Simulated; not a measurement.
# P2Na6, r2SCAN: a self-consistent calculation at fixed positions

Program: an electronic-structure code (development build), plane waves with its own PAW datasets. The cell is strained, with displaced atoms. It was generated, and needn't be a real material. It carries a charge of +1 e.

## Input

Lengths are in Å, energies in eV and positions fractional. Keys for the starting density, mixing and convergence are left out.

```yaml
crystal:
  lattice:
    - [5.007305, -0.013157, -0.034267]
    - [-2.515047, 4.366987, -0.000367]
    - [-0.060531, -0.035696, 8.78759]
  atoms:
    - { symbol: P, position: [0.327039, 0.630604, 0.242572], spin: 0.125 }
    - { symbol: P, position: [0.640453, 0.327085, 0.752886], spin: 0.125 }
    - { symbol: Na, position: [0.020389, 0.012219, 0.270043], spin: 0.125 }
    - { symbol: Na, position: [0.006458, 0.003195, 0.735405], spin: 0.125 }
    - { symbol: Na, position: [0.312999, 0.64719, 0.585249], spin: 0.125 }
    - { symbol: Na, position: [0.67872, 0.345626, 0.084806], spin: 0.125 }
    - { symbol: Na, position: [0.339208, 0.667312, 0.914583], spin: 0.125 }
    - { symbol: Na, position: [0.648552, 0.325035, 0.407582], spin: 0.125 }
kpoints:
  mp_grid: { grid: [4, 4, 2], shift: [0.0, 0.5, 0.5] }
magnetization:
  spin_polarized: true
scf:
  occupations: { method: fermi_dirac, width: 0.0632 }
hamiltonian:
  pseudopotentials: { kind: paw }
  xc: r2scan
basis:
  ecutwfc: 500
total_charge: 1.0
```

## Result

- Free energy: -10456.3354 eV per cell, -1307.0419 eV per atom (its zero depends on the PAW datasets)
- Energy extrapolated to zero smearing: -10456.2994 eV per cell
- Valence electrons: 63
- k-points at the start of the run: 16
- Spin: collinear
- Total spin moment of the cell: about 1.0 μB

Electrons near each atom are the smooth valence density's integral over a sphere (radii in Å: P 1.39, Na 1.40). The spheres may overlap, only waves up to 11 Å⁻¹ are summed, and the values aren't ionic charges. The spin moments are the program's own, from other spheres that don't overlap.

| Atom | Electrons | Spin moment, μB |
|---|---|---|
| P 1 | 4.20 | 0.28 |
| P 2 | 4.19 | 0.31 |
| Na 3 | 8.29 | 0.00 |
| Na 4 | 8.28 | 0.01 |
| Na 5 | 8.22 | 0.00 |
| Na 6 | 8.23 | 0.00 |
| Na 7 | 8.23 | 0.00 |
| Na 8 | 8.23 | 0.00 |

Long-wave Fourier components of the smooth valence density, as the integral over the cell of the density times exp(-iG·r), in electrons:

| h k l | d, Å | Re | Im |
|---|---|---|---|
| 0 0 1 | 8.787 | -1.32 | -0.26 |
| 0 0 2 | 4.393 | -7.60 | 0.63 |
| 0 1 0 | 4.360 | -4.77 | -1.61 |
| 1 -1 0 | 4.352 | -1.82 | -0.59 |
| 1 0 0 | 4.332 | -3.35 | -2.14 |
| 0 1 -1 | 3.918 | 6.76 | 0.31 |
| 1 -1 -1 | 3.912 | 6.26 | 0.40 |
| 1 0 -1 | 3.910 | -9.35 | 1.15 |
| 0 1 1 | 3.893 | -10.4 | 1.32 |
| 1 -1 1 | 3.888 | -9.94 | 0.12 |
| 1 0 1 | 3.861 | 6.09 | 1.45 |
| 1 0 -2 | 3.110 | -17.0 | 2.23 |
| 0 1 -2 | 3.107 | -18.2 | -0.46 |
| 1 -1 -2 | 3.104 | -18.4 | -0.02 |

This state isn't known to be the ground state.
